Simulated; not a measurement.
# H4Bi4, PBE: a self-consistent calculation at fixed positions

Program: an electronic-structure code (development build), plane waves with its own PAW datasets. The cell is a known structure type with other elements put in, at an estimated volume. It was generated, and needn't be a real material.

## Input

Lengths are in Å, energies in eV and positions fractional. Keys for the starting density, mixing and convergence are left out.

```yaml
crystal:
  lattice:
    - [3.697376, 0.0, 0.0]
    - [0.0, 3.697376, 0.0]
    - [0.0, 0.0, 11.670109]
  atoms:
    - { symbol: H, position: [0.0, 0.0, 0.0] }
    - { symbol: H, position: [0.5, 0.0, 0.5] }
    - { symbol: H, position: [0.5, 0.5, 0.0] }
    - { symbol: H, position: [0.0, 0.5, 0.5] }
    - { symbol: Bi, position: [0.25, 0.25, 0.153] }
    - { symbol: Bi, position: [0.25, 0.25, 0.653] }
    - { symbol: Bi, position: [0.75, 0.75, 0.347] }
    - { symbol: Bi, position: [0.75, 0.75, 0.847] }
kpoints:
  mp_grid: { grid: [5, 5, 2], shift: [0.5, 0.5, 0.0] }
magnetization:
  spin_polarized: false
scf:
  occupations: { method: methfessel_paxton, width: 0.029 }
  lower_state_search: "off"
hamiltonian:
  pseudopotentials: { kind: paw }
  xc: pbe
basis:
  ecutwfc: 420
```

## Result

- Free energy: -49645.6122 eV per cell, -6205.7015 eV per atom (its zero depends on the PAW datasets)
- Energy extrapolated to zero smearing: -49645.6118 eV per cell
- Valence electrons: 64
- k-points at the start of the run: 12
- Spin: not polarised

Electrons near each atom are the smooth valence density's integral over a sphere (radii in Å: H 0.66, Bi 1.40). The spheres may overlap, only waves up to 11 Å⁻¹ are summed, and the values aren't ionic charges.

| Atom | Electrons |
|---|---|
| H 1 | 0.57 |
| H 2 | 0.57 |
| H 3 | 0.57 |
| H 4 | 0.57 |
| Bi 5 | 12.71 |
| Bi 6 | 12.71 |
| Bi 7 | 12.71 |
| Bi 8 | 12.71 |

Long-wave Fourier components of the smooth valence density, as its integral over the cell times exp(-iG·r), in electrons:

| h k l | d, Å | Re | Im |
|---|---|---|---|
| 0 0 2 | 5.835 | -13.3 | 0.00 |
| 0 1 2 | 3.123 | -30.7 | 0.00 |
| 0 1 -2 | 3.123 | 30.7 | 0.00 |
| 1 0 2 | 3.123 | -30.7 | 0.00 |
| 1 0 -2 | 3.123 | 30.7 | 0.00 |
| 0 0 4 | 2.917 | -20.4 | 0.00 |
| 1 1 0 | 2.614 | -26.7 | 0.00 |
| 1 -1 0 | 2.614 | 26.7 | 0.00 |
| 1 1 1 | 2.551 | 2.41 | 0.00 |
| 1 1 -1 | 2.551 | 2.41 | 0.00 |
| 1 -1 1 | 2.551 | 2.41 | 0.00 |
| 1 -1 -1 | 2.551 | 2.41 | 0.00 |
| 1 1 2 | 2.386 | 8.11 | 0.00 |
| 1 1 -2 | 2.386 | 8.11 | 0.00 |

This state isn't known to be the ground state.
